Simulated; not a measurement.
# H2Y2C, PBE: a self-consistent calculation at fixed positions

Program: an electronic-structure code (development build), plane waves with its own PAW datasets. The cell is disordered. It was generated, and needn't be a real material.

## Input

Lengths are in Å, energies in eV and positions fractional. Keys for the starting density, mixing and convergence are left out.

```yaml
crystal:
  lattice:
    - [4.30862, 0.195506, -0.313048]
    - [-0.13936, 4.497438, 0.322543]
    - [-0.649174, 0.135202, 4.154505]
  atoms:
    - { symbol: H, position: [0.316147, 0.477919, 0.361293] }
    - { symbol: H, position: [0.489472, 0.23877, 0.834251] }
    - { symbol: "Y", position: [0.915165, 0.145863, 0.335848] }
    - { symbol: "Y", position: [0.531062, 0.74201, 0.789946] }
    - { symbol: C, position: [0.090993, 0.398087, 0.849857] }
kpoints:
  mp_grid: { grid: [4, 4, 5], shift: [0.5, 0.5, 0.5] }
magnetization:
  spin_polarized: false
scf:
  occupations: { method: fermi_dirac }
  lower_state_search: "off"
hamiltonian:
  pseudopotentials: { kind: paw }
  xc: pbe
basis:
  ecutwfc: 420
```

## Result

- Free energy: -7977.1449 eV per cell, -1595.4290 eV per atom (its zero depends on the PAW datasets)
- Energy extrapolated to zero smearing: -7977.0955 eV per cell
- Valence electrons: 28
- k-points at the start of the run: 40
- Spin: not polarised

Electrons near each atom are the smooth valence density's integral over a sphere (radii in Å: H 0.66, Y 1.40, C 1.06). The spheres may overlap, only waves up to 11 Å⁻¹ are summed, and the values aren't ionic charges.

| Atom | Electrons |
|---|---|
| H 1 | 0.57 |
| H 2 | 0.61 |
| Y 3 | 8.91 |
| Y 4 | 8.92 |
| C 5 | 3.37 |

Long-wave Fourier components of the smooth valence density, as its integral over the cell times exp(-iG·r), in electrons:

| h k l | d, Å | Re | Im |
|---|---|---|---|
| 0 1 0 | 4.482 | 0.70 | -1.41 |
| 1 0 0 | 4.212 | 0.58 | 2.52 |
| 0 0 1 | 4.074 | -0.17 | 3.34 |
| 1 0 -1 | 3.329 | -4.93 | 6.83 |
| 0 1 1 | 3.199 | -9.96 | -1.78 |
| 1 1 0 | 3.123 | 1.95 | -6.26 |
| 1 -1 0 | 3.018 | 1.34 | 12.6 |
| 0 1 -1 | 2.859 | 4.40 | 5.86 |
| 1 -1 -1 | 2.759 | 0.32 | -0.56 |
| 1 0 1 | 2.645 | -0.66 | -7.74 |
| 1 1 -1 | 2.593 | -6.21 | 5.32 |
| 1 1 1 | 2.378 | -0.56 | -5.42 |
| 0 2 0 | 2.241 | -4.05 | -2.52 |
| 1 -1 1 | 2.189 | -1.16 | -0.90 |

This state isn't known to be the ground state.
